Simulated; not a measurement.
# P3, a composed functional: a self-consistent calculation at fixed positions

Program: an electronic-structure code (development build), plane waves with its own PAW datasets. The cell is a known structure type with other elements put in, at an estimated volume. It was generated, and needn't be a real material.

## Input

Lengths are in Å, energies in eV and positions fractional. Keys for the starting density, mixing and convergence are left out.

```yaml
crystal:
  lattice:
    - [1.79626, 3.111203, 0.0]
    - [-1.796252, 3.111203, 0.0]
    - [0.0, 0.0, 4.778447]
  atoms:
    - { symbol: P, position: [0.269, 0.731, 0.16667] }
    - { symbol: P, position: [0.0, 0.269, 0.83334] }
    - { symbol: P, position: [0.731, 0.0, 0.5] }
kpoints:
  mp_grid: { grid: [6, 6, 4], shift: [0.0, 0.0, 0.0] }
magnetization:
  spin_polarized: false
scf:
  occupations: { method: fermi_dirac }
  lower_state_search: "off"
hamiltonian:
  pseudopotentials: { kind: paw }
  xc: { exchange: r2scan, correlation: pbe }
basis:
  ecutwfc: 500
```

## Result

- Free energy: -2276.0119 eV per cell, -758.6706 eV per atom (its zero depends on the PAW datasets)
- Energy extrapolated to zero smearing: -2275.9939 eV per cell
- Valence electrons: 15
- k-points at the start of the run: 24
- Spin: not polarised

Electrons near each atom are the smooth valence density's integral over a sphere (radii in Å: P 1.39). The spheres may overlap, only waves up to 11 Å⁻¹ are summed, and the values aren't ionic charges.

| Atom | Electrons |
|---|---|
| P 1 | 4.43 |
| P 2 | 4.43 |
| P 3 | 4.43 |

Long-wave Fourier components of the smooth valence density, as its integral over the cell times exp(-iG·r), in electrons:

| h k l | d, Å | Re | Im |
|---|---|---|---|
| 1 0 0 | 3.111 | 1.38 | 0.00 |
| 0 1 0 | 3.111 | 1.38 | 0.00 |
| 1 1 0 | 3.111 | 1.38 | 0.00 |
| 0 1 1 | 2.607 | 0.67 | 0.00 |
| 0 1 -1 | 2.607 | -3.31 | 0.00 |
| 1 0 1 | 2.607 | -0.34 | -0.58 |
| 1 0 -1 | 2.607 | 1.66 | -2.87 |
| 1 1 1 | 2.607 | 1.66 | -2.87 |
| 1 1 -1 | 2.607 | -0.34 | -0.58 |
| 0 1 2 | 1.895 | 0.37 | 0.00 |
| 0 1 -2 | 1.895 | -0.05 | 0.00 |
| 1 0 2 | 1.895 | -0.19 | 0.32 |
| 1 0 -2 | 1.895 | 0.03 | 0.05 |
| 1 1 2 | 1.895 | 0.03 | 0.05 |

This state isn't known to be the ground state.
